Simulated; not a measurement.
# YbMn2Sb2, PBE +U: a self-consistent calculation at fixed positions

Program: an electronic-structure code (development build), plane waves with its own PAW datasets. The cell is strained, with displaced atoms. It was generated, and needn't be a real material.

## Input

Lengths are in Å, energies in eV and positions fractional. Keys for the starting density, mixing and convergence are left out.

```yaml
crystal:
  lattice:
    - [4.25427, -0.075751, 0.074347]
    - [-2.192737, 3.910577, -0.087016]
    - [0.122306, -0.094679, 7.322335]
  atoms:
    - { symbol: Yb, position: [0.019601, 0.023098, 0.998686] }
    - { symbol: Mn, position: [0.312435, 0.651098, 0.626803] }
    - { symbol: Mn, position: [0.730608, 0.426419, 0.364053] }
    - { symbol: Sb, position: [0.307283, 0.68725, 0.255293] }
    - { symbol: Sb, position: [0.739971, 0.361405, 0.726164] }
kpoints:
  mp_grid: { grid: [5, 5, 3], shift: [0.5, 0.0, 0.0] }
magnetization:
  spin_polarized: true
scf:
  occupations: { method: fermi_dirac }
hamiltonian:
  pseudopotentials: { kind: paw }
  xc: pbe
  hubbard:
    projectors: all-electron-ortho-atomic
    sites:
      - { species: Mn, l: d, u: 4.96, j: 0.84 }
      - { species: Yb, l: f, u: 6.9, j: 0.86 }
basis:
  ecutwfc: 420
```

## Result

- Free energy: -34557.7309 eV per cell, -6911.5462 eV per atom (its zero depends on the PAW datasets)
- Energy extrapolated to zero smearing: -34557.7235 eV per cell
- Valence electrons: 84
- k-points at the start of the run: 38
- Spin: collinear
- Total spin moment of the cell: about 0.0 μB

Electrons near each atom are the smooth valence density's integral over a sphere (radii in Å: Yb 1.40, Mn 1.40, Sb 1.40). The spheres may overlap, only waves up to 11 Å⁻¹ are summed, and the values aren't ionic charges. The spin moments are the program's own, from other spheres that don't overlap.

| Atom | Electrons | Spin moment, μB |
|---|---|---|
| Yb 1 | 22.11 | 0.00 |
| Mn 2 | 14.35 | -3.89 |
| Mn 3 | 14.33 | 3.93 |
| Sb 4 | 13.55 | -0.01 |
| Sb 5 | 13.57 | 0.01 |

Long-wave Fourier components of the smooth valence density, as its integral over the cell times exp(-iG·r), in electrons:

| h k l | d, Å | Re | Im |
|---|---|---|---|
| 0 0 1 | 7.317 | 0.85 | -0.50 |
| 0 1 0 | 3.870 | -9.88 | 3.31 |
| 1 -1 0 | 3.780 | -6.87 | -0.75 |
| 1 0 0 | 3.673 | 8.19 | -0.84 |
| 0 0 2 | 3.659 | -3.81 | -2.19 |
| 0 1 -1 | 3.457 | 23.2 | -5.30 |
| 1 -1 1 | 3.418 | 24.5 | 0.35 |
| 0 1 1 | 3.386 | 35.9 | -4.26 |
| 1 0 1 | 3.306 | 18.0 | -2.37 |
| 1 -1 -1 | 3.303 | 26.2 | 2.54 |
| 1 0 -1 | 3.260 | 24.2 | -4.25 |
| 0 1 -2 | 2.692 | 14.9 | -2.03 |
| 1 -1 2 | 2.686 | 42.5 | 4.70 |
| 0 1 2 | 2.626 | 33.8 | -4.64 |

This state isn't known to be the ground state.
